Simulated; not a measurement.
# Y2Mn2O6, r2SCAN: a self-consistent calculation at fixed positions

Program: an electronic-structure code (development build), plane waves with its own PAW datasets. The cell is a slab in vacuum. It was generated, and needn't be a real material.

## Input

Lengths are in Å, energies in eV and positions fractional. Keys for the starting density, mixing and convergence are left out.

```yaml
crystal:
  lattice:
    - [3.610175, 0.0, 0.0]
    - [-1.806294, 11.717765, 0.0]
    - [0.0, 0.0, 13.40069]
  atoms:
    - { symbol: "Y", position: [0.941796, 0.007446, 0.027631] }
    - { symbol: "Y", position: [0.70629, 0.540861, 0.141394] }
    - { symbol: Mn, position: [0.07888, 0.290261, 0.119462] }
    - { symbol: Mn, position: [0.32692, 0.801429, 0.159039] }
    - { symbol: O, position: [0.589073, 0.310503, 0.195206] }
    - { symbol: O, position: [0.818977, 0.777352, 0.081509] }
    - { symbol: O, position: [0.998603, 0.136355, 0.158301] }
    - { symbol: O, position: [0.261137, 0.649149, 0.196057] }
    - { symbol: O, position: [0.162863, 0.43956, 0.085337] }
    - { symbol: O, position: [0.407548, 0.950173, 0.124191] }
kpoints:
  mp_grid: { grid: [5, 2, 1], shift: [0.5, 0.5, 0.0] }
magnetization:
  spin_polarized: false
scf:
  occupations: { method: cold, width: 0.2047 }
  lower_state_search: "off"
hamiltonian:
  pseudopotentials: { kind: paw }
  xc: r2scan
basis:
  ecutwfc: 500
```

## Result

- Free energy: -18936.7935 eV per cell, -1893.6793 eV per atom (its zero depends on the PAW datasets)
- Energy extrapolated to zero smearing: -18936.7752 eV per cell
- Valence electrons: 88
- k-points at the start of the run: 5
- Spin: not polarised

Electrons near each atom are the smooth valence density's integral over a sphere (radii in Å: Y 1.40, Mn 1.40, O 0.95). The spheres may overlap, only waves up to 11 Å⁻¹ are summed, and the values aren't ionic charges.

| Atom | Electrons |
|---|---|
| Y 1 | 8.72 |
| Y 2 | 8.72 |
| Mn 3 | 14.88 |
| Mn 4 | 14.94 |
| O 5 | 5.47 |
| O 6 | 5.52 |
| O 7 | 5.51 |
| O 8 | 5.70 |
| O 9 | 5.73 |
| O 10 | 5.68 |

Long-wave Fourier components of the smooth valence density, as its integral over the cell times exp(-iG·r), in electrons:

| h k l | d, Å | Re | Im |
|---|---|---|---|
| 0 0 1 | 13.401 | 57.0 | -58.6 |
| 0 1 0 | 11.718 | 0.65 | 1.97 |
| 0 1 1 | 8.821 | 6.02 | 4.71 |
| 0 1 -1 | 8.821 | 1.47 | -4.36 |
| 0 0 2 | 6.700 | -3.67 | -66.2 |
| 0 2 0 | 5.859 | -9.84 | 11.4 |
| 0 1 2 | 5.817 | 9.27 | 0.34 |
| 0 1 -2 | 5.817 | 7.31 | -5.60 |
| 0 2 1 | 5.368 | 4.81 | 22.4 |
| 0 2 -1 | 5.368 | -8.45 | -3.52 |
| 0 0 3 | 4.467 | -38.3 | -28.4 |
| 0 2 2 | 4.410 | 23.6 | 15.2 |
| 0 2 -2 | 4.410 | 1.44 | -7.72 |
| 0 1 3 | 4.174 | 5.34 | -3.69 |

This state isn't known to be the ground state.
